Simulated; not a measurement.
# CsCd4As3, a composed functional: a self-consistent calculation at fixed positions

Program: an electronic-structure code (development build), plane waves with its own PAW datasets. The cell matches entry 4326065 of the Crystallography Open Database, at 1.001 times its volume per atom.

## Input

Lengths are in Å, energies in eV and positions fractional. Keys for the starting density, mixing and convergence are left out.

```yaml
crystal:
  lattice:
    - [4.500009, 0.0, 0.0]
    - [0.0, 4.500009, 0.0]
    - [0.0, 0.0, 10.78942]
  atoms:
    - { symbol: Cs, position: [0.0, 0.0, 0.5] }
    - { symbol: Cd, position: [0.0, 0.5, 0.16323] }
    - { symbol: Cd, position: [0.5, 0.0, 0.16323] }
    - { symbol: Cd, position: [0.0, 0.5, 0.83677] }
    - { symbol: Cd, position: [0.5, 0.0, 0.83677] }
    - { symbol: As, position: [0.5, 0.5, 0.3015] }
    - { symbol: As, position: [0.5, 0.5, 0.6985] }
    - { symbol: As, position: [0.0, 0.0, 0.0] }
kpoints:
  mp_grid: { grid: [3, 3, 1], shift: [0, 0, 0] }
magnetization:
  spin_polarized: false
scf:
  occupations: { method: fermi_dirac }
hamiltonian:
  pseudopotentials: { kind: paw }
  xc:
    exchange: pbe
    correlation: pbe
    exx: [{ coeff: 0.299, omega: 0.893 }, { coeff: 0.103 }]
basis:
  ecutwfc: 420
```

## Result

The hybrid ran on the mesh above. Its free energy and density were then corrected to a 4×4×2 mesh, by adding the change that a PBE run showed between the two meshes.

- Free energy: -53283.5213 eV per cell, -6660.4402 eV per atom (its zero depends on the PAW datasets)
- Valence electrons: 134
- k-points at the start of the run: 3
- Spin: not polarised

Electrons near each atom are the smooth valence density's integral over a sphere (radii in Å: Cs 1.40, Cd 1.40, As 1.40). The spheres may overlap, only waves up to 11 Å⁻¹ are summed, and the values aren't ionic charges.

| Atom | Electrons |
|---|---|
| Cs 1 | 6.69 |
| Cd 2 | 18.74 |
| Cd 3 | 18.74 |
| Cd 4 | 18.74 |
| Cd 5 | 18.74 |
| As 6 | 14.04 |
| As 7 | 14.04 |
| As 8 | 14.10 |

Long-wave Fourier components of the smooth valence density, as its integral over the cell times exp(-iG·r), in electrons:

| h k l | d, Å | Re | Im |
|---|---|---|---|
| 0 0 1 | 10.789 | 37.1 | 0.00 |
| 0 0 2 | 5.395 | -33.9 | 0.00 |
| 0 1 0 | 4.500 | -7.26 | 0.00 |
| 1 0 0 | 4.500 | -7.26 | 0.00 |
| 0 1 1 | 4.153 | 14.8 | 0.00 |
| 0 1 -1 | 4.153 | 14.8 | 0.00 |
| 1 0 1 | 4.153 | 14.8 | 0.00 |
| 1 0 -1 | 4.153 | 14.8 | 0.00 |
| 0 0 3 | 3.596 | -34.0 | 0.00 |
| 0 1 2 | 3.456 | 32.4 | 0.00 |
| 0 1 -2 | 3.456 | 32.4 | 0.00 |
| 1 0 2 | 3.456 | 32.4 | 0.00 |
| 1 0 -2 | 3.456 | 32.4 | 0.00 |
| 1 1 0 | 3.182 | -21.1 | 0.00 |

This state isn't known to be the ground state.
